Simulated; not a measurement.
# Ni4Si2O8, PBE +U: a self-consistent calculation at fixed positions

Program: an electronic-structure code (development build), plane waves with its own PAW datasets. The cell matches entry 9005817 of the Crystallography Open Database, at 1.007 times its volume per atom.

## Input

Lengths are in Å, energies in eV and positions fractional. Keys for the starting density, mixing and convergence are left out.

```yaml
crystal:
  lattice:
    - [0.0, 4.032637, 4.032637]
    - [4.032637, 0.0, 4.032637]
    - [4.032637, 4.032637, 0.0]
  atoms:
    - { symbol: Ni, position: [0.625, 0.625, 0.625] }
    - { symbol: Ni, position: [0.125, 0.625, 0.625] }
    - { symbol: Ni, position: [0.625, 0.625, 0.125] }
    - { symbol: Ni, position: [0.625, 0.125, 0.625] }
    - { symbol: Si, position: [0.0, 0.0, 0.0] }
    - { symbol: Si, position: [0.25, 0.25, 0.25] }
    - { symbol: O, position: [0.3689, 0.3689, 0.3689] }
    - { symbol: O, position: [0.3567, 0.8811, 0.8811] }
    - { symbol: O, position: [0.3689, 0.3689, 0.8933] }
    - { symbol: O, position: [0.8811, 0.3567, 0.8811] }
    - { symbol: O, position: [0.8933, 0.3689, 0.3689] }
    - { symbol: O, position: [0.8811, 0.8811, 0.8811] }
    - { symbol: O, position: [0.3689, 0.8933, 0.3689] }
    - { symbol: O, position: [0.8811, 0.8811, 0.3567] }
kpoints:
  mp_grid: { grid: [4, 4, 4], shift: [0.0, 0.0, 0.0] }
magnetization:
  spin_polarized: true
scf:
  occupations: { method: tetrahedron }
hamiltonian:
  pseudopotentials: { kind: paw }
  xc: pbe
  hubbard:
    projectors: all-electron-ortho-atomic
    sites: [{ species: Ni, l: d, u_eff: 3.33 }]
basis:
  ecutwfc: 420
```

## Result

- Free energy: -29168.7694 eV per cell, -2083.4835 eV per atom (its zero depends on the PAW datasets)
- Valence electrons: 128
- k-points at the start of the run: 36 (the crystal's symmetry wasn't imposed)
- Spin: collinear
- Total spin moment of the cell: about 8.0 μB

Electrons near each atom are the smooth valence density's integral over a sphere (radii in Å: Ni 1.38, Si 1.40, O 0.95). The spheres may overlap, only waves up to 11 Å⁻¹ are summed, and the values aren't ionic charges. The spin moments are the program's own, from other spheres that don't overlap.

| Atom | Electrons | Spin moment, μB |
|---|---|---|
| Ni 1 | 17.64 | 1.65 |
| Ni 2 | 17.64 | 1.65 |
| Ni 3 | 17.64 | 1.65 |
| Ni 4 | 17.64 | 1.65 |
| Si 5 | 6.63 | 0.01 |
| Si 6 | 6.63 | 0.01 |
| O 7 | 5.86 | 0.12 |
| O 8 | 5.86 | 0.12 |
| O 9 | 5.86 | 0.12 |
| O 10 | 5.86 | 0.12 |
| O 11 | 5.86 | 0.12 |
| O 12 | 5.86 | 0.12 |
| O 13 | 5.86 | 0.12 |
| O 14 | 5.86 | 0.12 |

Long-wave Fourier components of the smooth valence density, as its integral over the cell times exp(-iG·r), in electrons:

| h k l | d, Å | Re | Im |
|---|---|---|---|
| 0 0 1 | 4.657 | -18.2 | 18.2 |
| 0 1 0 | 4.657 | -18.2 | 18.2 |
| 1 0 0 | 4.657 | -18.2 | 18.2 |
| 1 1 1 | 4.657 | -18.2 | -18.2 |
| 0 1 -1 | 2.852 | 1.68 | 0.00 |
| 1 0 -1 | 2.852 | 1.68 | 0.00 |
| 1 1 2 | 2.852 | 1.68 | 0.00 |
| 1 -1 0 | 2.852 | 1.68 | 0.00 |
| 1 2 1 | 2.852 | 1.68 | 0.00 |
| 2 1 1 | 2.852 | 1.68 | 0.00 |
| 0 1 2 | 2.432 | 17.9 | 17.9 |
| 0 2 1 | 2.432 | 17.9 | 17.9 |
| 1 0 2 | 2.432 | 17.9 | 17.9 |
| 1 1 -1 | 2.432 | 17.9 | -17.9 |

This state isn't known to be the ground state.
